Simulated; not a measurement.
# Co2Pt4Si6, r2SCAN: a self-consistent calculation at fixed positions

Program: an electronic-structure code (development build), plane waves with its own PAW datasets. The cell is a known structure type with other elements put in, at an estimated volume. It was generated, and needn't be a real material.

## Input

Lengths are in Å, energies in eV and positions fractional. Keys for the starting density, mixing and convergence are left out.

```yaml
crystal:
  lattice:
    - [3.47877, 0.0, 0.0]
    - [0.0, 9.136386, 0.0]
    - [0.0, 0.0, 5.473703]
  atoms:
    - { symbol: Co, position: [0.0, 0.60503, 0.0003] }
    - { symbol: Co, position: [0.0, 0.39497, 0.5003] }
    - { symbol: Pt, position: [0.5, 0.03196, 0.0] }
    - { symbol: Pt, position: [0.5, 0.96804, 0.5] }
    - { symbol: Pt, position: [0.0, 0.28522, 0.003] }
    - { symbol: Pt, position: [0.0, 0.71478, 0.503] }
    - { symbol: Si, position: [0.5, 0.2218, 0.6822] }
    - { symbol: Si, position: [0.5, 0.7782, 0.1822] }
    - { symbol: Si, position: [0.5, 0.4328, 0.1676] }
    - { symbol: Si, position: [0.5, 0.5672, 0.6676] }
    - { symbol: Si, position: [0.0, 0.131, 0.3482] }
    - { symbol: Si, position: [0.0, 0.869, 0.8482] }
kpoints:
  mp_grid: { grid: [5, 2, 4], shift: [0.0, 0.0, 0.5] }
magnetization:
  spin_polarized: false
scf:
  occupations: { method: cold, width: 0.1085 }
  lower_state_search: "off"
hamiltonian:
  pseudopotentials: { kind: paw }
  xc: r2scan
basis:
  ecutwfc: 500
```

## Result

- Free energy: -64249.5207 eV per cell, -5354.1267 eV per atom (its zero depends on the PAW datasets)
- Energy extrapolated to zero smearing: -64249.5214 eV per cell
- Valence electrons: 130
- k-points at the start of the run: 12
- Spin: not polarised

Electrons near each atom are the smooth valence density's integral over a sphere (radii in Å: Co 1.39, Pt 1.40, Si 1.40). The spheres may overlap, only waves up to 11 Å⁻¹ are summed, and the values aren't ionic charges.

| Atom | Electrons |
|---|---|
| Co 1 | 16.76 |
| Co 2 | 16.76 |
| Pt 3 | 17.31 |
| Pt 4 | 17.31 |
| Pt 5 | 17.34 |
| Pt 6 | 17.34 |
| Si 7 | 3.65 |
| Si 8 | 3.65 |
| Si 9 | 3.59 |
| Si 10 | 3.59 |
| Si 11 | 3.74 |
| Si 12 | 3.74 |

Long-wave Fourier components of the smooth valence density, as its integral over the cell times exp(-iG·r), in electrons:

| h k l | d, Å | Re | Im |
|---|---|---|---|
| 0 1 0 | 9.136 | -0.52 | 0.00 |
| 0 1 1 | 4.696 | -0.76 | -12.8 |
| 0 1 -1 | 4.696 | 0.76 | -12.8 |
| 0 2 0 | 4.568 | 6.22 | 0.00 |
| 0 2 1 | 3.507 | 0.66 | -22.1 |
| 0 2 -1 | 3.507 | -0.66 | -22.1 |
| 1 0 0 | 3.479 | 24.2 | 0.00 |
| 1 1 0 | 3.251 | -45.0 | 0.00 |
| 1 -1 0 | 3.251 | -45.0 | 0.00 |
| 0 3 0 | 3.046 | 38.6 | 0.00 |
| 1 1 1 | 2.795 | -2.24 | -0.46 |
| 1 1 -1 | 2.795 | 2.24 | -0.46 |
| 1 -1 1 | 2.795 | 2.24 | 0.46 |
| 1 -1 -1 | 2.795 | -2.24 | 0.46 |

This state isn't known to be the ground state.
